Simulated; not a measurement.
# AgB, a composed functional: a self-consistent calculation at fixed positions

Program: an electronic-structure code (development build), plane waves with its own PAW datasets. The cell is a known structure type with other elements put in, at an estimated volume. It was generated, and needn't be a real material.

## Input

Lengths are in Å, energies in eV and positions fractional. Keys for the starting density, mixing and convergence are left out.

```yaml
crystal:
  lattice:
    - [2.940016, 0.0, 0.0]
    - [0.0, 2.940016, 0.0]
    - [0.0, 0.0, 2.940016]
  atoms:
    - { symbol: Ag, position: [0.0, 0.0, 0.0] }
    - { symbol: B, position: [0.5, 0.5, 0.5] }
kpoints:
  mp_grid: { grid: [4, 4, 4], shift: [0, 0, 0] }
magnetization:
  spin_polarized: false
scf:
  occupations: { method: fermi_dirac }
hamiltonian:
  pseudopotentials: { kind: paw }
  xc:
    exchange: pbe
    correlation: pbe
    exx: { coeff: 0.469, omega: 0.197 }
basis:
  ecutwfc: 420
```

## Result

The hybrid ran on the mesh above. Its free energy and density were then corrected to a 6×6×6 mesh, by adding the change that a PBE run showed between the two meshes.

- Free energy: -7749.5224 eV per cell, -3874.7612 eV per atom (its zero depends on the PAW datasets)
- Valence electrons: 22
- k-points at the start of the run: 10
- Spin: not polarised

Electrons near each atom are the smooth valence density's integral over a sphere (radii in Å: Ag 1.40, B 1.15). The spheres may overlap, only waves up to 11 Å⁻¹ are summed, and the values aren't ionic charges.

| Atom | Electrons |
|---|---|
| Ag 1 | 18.26 |
| B 2 | 2.26 |

Long-wave Fourier components of the smooth valence density, as its integral over the cell times exp(-iG·r), in electrons:

| h k l | d, Å | Re | Im |
|---|---|---|---|
| 0 0 1 | 2.940 | 11.3 | 0.00 |
| 0 1 0 | 2.940 | 11.3 | 0.00 |
| 1 0 0 | 2.940 | 11.3 | 0.00 |
| 0 1 1 | 2.079 | 9.23 | 0.00 |
| 0 1 -1 | 2.079 | 9.23 | 0.00 |
| 1 0 1 | 2.079 | 9.23 | 0.00 |
| 1 0 -1 | 2.079 | 9.23 | 0.00 |
| 1 1 0 | 2.079 | 9.23 | 0.00 |
| 1 -1 0 | 2.079 | 9.23 | 0.00 |
| 1 1 1 | 1.697 | 6.38 | 0.00 |
| 1 1 -1 | 1.697 | 6.38 | 0.00 |
| 1 -1 1 | 1.697 | 6.38 | 0.00 |
| 1 -1 -1 | 1.697 | 6.38 | 0.00 |
| 0 0 2 | 1.470 | 4.84 | 0.00 |

This state isn't known to be the ground state.
